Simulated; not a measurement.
# Mn2Ge2O6, r2SCAN: a self-consistent calculation at fixed positions

Program: an electronic-structure code (development build), plane waves with its own PAW datasets. The cell matches entry 2000246 of the Crystallography Open Database, at 1.012 times its volume per atom.

## Input

Lengths are in Å, energies in eV and positions fractional. Keys for the starting density, mixing and convergence are left out.

```yaml
crystal:
  lattice:
    - [2.51753564, 1.45350182, 4.79397061]
    - [-2.51753564, 1.45350182, 4.79397061]
    - [0.0, -2.90700364, 4.79397061]
  atoms:
    - { symbol: Mn, position: [0.36388, 0.36388, 0.36388] }
    - { symbol: Mn, position: [0.63612, 0.63612, 0.63612] }
    - { symbol: Ge, position: [0.15687, 0.15687, 0.15687] }
    - { symbol: Ge, position: [0.84313, 0.84313, 0.84313] }
    - { symbol: O, position: [0.5599, 0.9582, 0.204] }
    - { symbol: O, position: [0.204, 0.5599, 0.9582] }
    - { symbol: O, position: [0.9582, 0.204, 0.5599] }
    - { symbol: O, position: [0.4401, 0.0418, 0.796] }
    - { symbol: O, position: [0.796, 0.4401, 0.0418] }
    - { symbol: O, position: [0.0418, 0.796, 0.4401] }
kpoints:
  mp_grid: { grid: [4, 4, 4], shift: [0.5, 0.5, 0.5] }
magnetization:
  spin_polarized: true
scf:
  occupations: { method: fermi_dirac }
hamiltonian:
  pseudopotentials: { kind: paw }
  xc: r2scan
basis:
  ecutwfc: 500
```

## Result

- Free energy: -19828.6166 eV per cell, -1982.8617 eV per atom (its zero depends on the PAW datasets)
- Energy extrapolated to zero smearing: -19828.6166 eV per cell
- Valence electrons: 94
- k-points at the start of the run: 32 (the crystal's symmetry wasn't imposed)
- Spin: collinear
- Total spin moment of the cell: about 0.0 μB

Electrons near each atom are the smooth valence density's integral over a sphere (radii in Å: Mn 1.40, Ge 1.40, O 0.95). The spheres may overlap, only waves up to 11 Å⁻¹ are summed, and the values aren't ionic charges. The spin moments are the program's own, from other spheres that don't overlap.

| Atom | Electrons | Spin moment, μB |
|---|---|---|
| Mn 1 | 14.10 | -4.13 |
| Mn 2 | 14.10 | 4.13 |
| Ge 3 | 14.36 | 0.00 |
| Ge 4 | 14.36 | 0.00 |
| O 5 | 5.81 | 0.01 |
| O 6 | 5.81 | 0.01 |
| O 7 | 5.81 | 0.01 |
| O 8 | 5.81 | -0.01 |
| O 9 | 5.81 | -0.01 |
| O 10 | 5.81 | -0.01 |

Long-wave Fourier components of the smooth valence density, as its integral over the cell times exp(-iG·r), in electrons:

| h k l | d, Å | Re | Im |
|---|---|---|---|
| 1 1 1 | 4.794 | -7.28 | 0.00 |
| 0 0 1 | 4.173 | -0.23 | 0.00 |
| 0 1 0 | 4.173 | -0.23 | 0.00 |
| 1 0 0 | 4.173 | -0.23 | 0.00 |
| 1 1 0 | 3.729 | -15.2 | 0.00 |
| 0 1 1 | 3.729 | -15.2 | 0.00 |
| 1 0 1 | 3.729 | -15.2 | 0.00 |
| 1 1 2 | 2.774 | -29.2 | 0.00 |
| 1 2 1 | 2.774 | -29.2 | 0.00 |
| 2 1 1 | 2.774 | -29.2 | 0.00 |
| 0 1 -1 | 2.518 | 24.6 | 0.00 |
| 1 0 -1 | 2.518 | 24.6 | 0.00 |
| 1 -1 0 | 2.518 | 24.6 | 0.00 |
| 2 2 1 | 2.401 | 9.72 | 0.00 |

This state isn't known to be the ground state.
